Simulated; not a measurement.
# Mg5S5GeO2, PBE: a self-consistent calculation at fixed positions

Program: an electronic-structure code (development build), plane waves with its own PAW datasets. The cell is a stack of two films. It was generated, and needn't be a real material.

## Input

Lengths are in Å, energies in eV and positions fractional. Keys for the starting density, mixing and convergence are left out.

```yaml
crystal:
  lattice:
    - [3.875723, 0.004899, -0.008899]
    - [1.933619, -3.336995, 0.000956]
    - [-0.041362, -0.029008, 18.053024]
  atoms:
    - { symbol: Mg, position: [0.703887, 0.112628, 0.036768] }
    - { symbol: Mg, position: [0.147657, 0.342108, 0.194162] }
    - { symbol: Mg, position: [0.440804, 0.753123, 0.349932] }
    - { symbol: Mg, position: [0.78934, 0.117441, 0.501722] }
    - { symbol: Mg, position: [0.056647, 0.427247, 0.664162] }
    - { symbol: S, position: [0.41222, 0.805739, 0.121502] }
    - { symbol: S, position: [0.746237, 0.124983, 0.278087] }
    - { symbol: S, position: [0.12181, 0.384454, 0.435196] }
    - { symbol: S, position: [0.419634, 0.844832, 0.587825] }
    - { symbol: S, position: [0.806557, 0.061067, 0.729813] }
    - { symbol: Ge, position: [0.443773, 0.407778, 0.88431] }
    - { symbol: O, position: [0.763249, 0.625386, 0.928193] }
    - { symbol: O, position: [0.057937, 0.021092, 0.842879] }
kpoints:
  mp_grid: { grid: [5, 5, 1], shift: [0.5, 0.5, 0.0] }
magnetization:
  spin_polarized: false
scf:
  occupations: { method: fermi_dirac }
  lower_state_search: "off"
hamiltonian:
  pseudopotentials: { kind: paw }
  xc: pbe
basis:
  ecutwfc: 420
```

## Result

- Free energy: -19566.3891 eV per cell, -1505.1069 eV per atom (its zero depends on the PAW datasets)
- Energy extrapolated to zero smearing: -19566.3308 eV per cell
- Valence electrons: 106
- k-points at the start of the run: 13
- Spin: not polarised

Electrons near each atom are the smooth valence density's integral over a sphere (radii in Å: Mg 1.40, S 1.32, Ge 1.40, O 0.95). The spheres may overlap, only waves up to 11 Å⁻¹ are summed, and the values aren't ionic charges.

| Atom | Electrons |
|---|---|
| Mg 1 | 8.69 |
| Mg 2 | 9.10 |
| Mg 3 | 8.93 |
| Mg 4 | 9.01 |
| Mg 5 | 9.16 |
| S 6 | 5.45 |
| S 7 | 5.46 |
| S 8 | 5.47 |
| S 9 | 5.42 |
| S 10 | 5.23 |
| Ge 11 | 12.67 |
| O 12 | 5.49 |
| O 13 | 5.42 |

Long-wave Fourier components of the smooth valence density, as its integral over the cell times exp(-iG·r), in electrons:

| h k l | d, Å | Re | Im |
|---|---|---|---|
| 0 0 1 | 18.053 | 3.29 | 2.64 |
| 0 0 2 | 9.026 | 2.12 | 7.43 |
| 0 0 3 | 6.018 | -4.08 | 9.78 |
| 0 0 4 | 4.513 | -12.8 | 7.16 |
| 0 0 5 | 3.611 | -14.4 | -9.15 |
| 1 0 0 | 3.356 | -2.78 | 3.26 |
| 1 1 0 | 3.349 | 4.64 | 3.72 |
| 0 1 0 | 3.339 | -0.94 | -14.5 |
| 1 0 -1 | 3.303 | -4.80 | -3.53 |
| 1 0 1 | 3.296 | -11.2 | 8.53 |
| 1 1 -1 | 3.294 | 9.25 | 4.24 |
| 1 1 1 | 3.291 | -3.65 | 12.6 |
| 0 1 1 | 3.286 | -0.78 | -8.24 |
| 0 1 -1 | 3.282 | -7.46 | 1.24 |

This state isn't known to be the ground state.
